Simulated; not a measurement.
# N8Si6, a composed functional: a self-consistent calculation at fixed positions

Program: an electronic-structure code (development build), plane waves with its own PAW datasets. The cell is disordered. It was generated, and needn't be a real material.

## Input

Lengths are in Å, energies in eV and positions fractional. Keys for the starting density, mixing and convergence are left out.

```yaml
crystal:
  lattice:
    - [5.49651, 1.535465, 0.725824]
    - [0.17658, 4.931512, -0.949981]
    - [-0.188111, -0.873861, 5.924876]
  atoms:
    - { symbol: "N", position: [0.119256, 0.021838, 0.366486] }
    - { symbol: "N", position: [0.178738, 0.642057, 0.418219] }
    - { symbol: "N", position: [0.156791, 0.384827, 0.601778] }
    - { symbol: "N", position: [0.344936, 0.210445, 0.265557] }
    - { symbol: "N", position: [0.542159, 0.623734, 0.136375] }
    - { symbol: "N", position: [0.506211, 0.785202, 0.876102] }
    - { symbol: "N", position: [0.589564, 0.19262, 0.011112] }
    - { symbol: "N", position: [0.216551, 0.735233, 0.032362] }
    - { symbol: Si, position: [0.464927, 0.887285, 0.536124] }
    - { symbol: Si, position: [0.780868, 0.329848, 0.680565] }
    - { symbol: Si, position: [0.867027, 0.434281, 0.298922] }
    - { symbol: Si, position: [0.200751, 0.262021, 0.93219] }
    - { symbol: Si, position: [0.953583, 0.873868, 0.793291] }
    - { symbol: Si, position: [0.788734, 0.916405, 0.215238] }
kpoints:
  mp_grid: { grid: [4, 4, 3], shift: [0.5, 0.5, 0.0] }
magnetization:
  spin_polarized: false
scf:
  occupations: { method: fermi_dirac, width: 0.0178 }
  lower_state_search: "off"
hamiltonian:
  pseudopotentials: { kind: paw }
  xc: { exchange: r2scan, correlation: pbe }
basis:
  ecutwfc: 500
```

## Result

- Free energy: -6881.4951 eV per cell, -491.5354 eV per atom (its zero depends on the PAW datasets)
- Energy extrapolated to zero smearing: -6881.4918 eV per cell
- Valence electrons: 64
- k-points at the start of the run: 24
- Spin: not polarised

Electrons near each atom are the smooth valence density's integral over a sphere (radii in Å: N 1.02, Si 1.40). The spheres may overlap, only waves up to 11 Å⁻¹ are summed, and the values aren't ionic charges.

| Atom | Electrons |
|---|---|
| N 1 | 4.58 |
| N 2 | 4.52 |
| N 3 | 4.60 |
| N 4 | 4.45 |
| N 5 | 4.55 |
| N 6 | 4.50 |
| N 7 | 4.56 |
| N 8 | 4.49 |
| Si 9 | 3.11 |
| Si 10 | 3.09 |
| Si 11 | 3.30 |
| Si 12 | 3.22 |
| Si 13 | 3.22 |
| Si 14 | 3.24 |

Long-wave Fourier components of the smooth valence density, as its integral over the cell times exp(-iG·r), in electrons:

| h k l | d, Å | Re | Im |
|---|---|---|---|
| 0 0 1 | 5.580 | 3.16 | -7.08 |
| 1 0 0 | 5.465 | -2.68 | -10.1 |
| 0 1 0 | 4.511 | 0.30 | 2.20 |
| 0 1 -1 | 4.360 | 2.01 | 4.33 |
| 1 0 1 | 4.261 | -13.7 | 5.99 |
| 1 1 0 | 4.165 | 0.49 | -0.82 |
| 1 1 -1 | 3.736 | 3.54 | 2.82 |
| 1 0 -1 | 3.624 | -6.84 | 4.06 |
| 1 -1 1 | 3.154 | -7.16 | -4.35 |
| 1 -1 0 | 3.049 | -1.75 | 2.60 |
| 1 1 1 | 3.045 | 4.61 | -2.52 |
| 0 1 1 | 3.017 | 1.02 | 2.44 |
| 0 1 -2 | 2.883 | 1.48 | -3.24 |
| 0 0 2 | 2.790 | 3.29 | 1.83 |

This state isn't known to be the ground state.
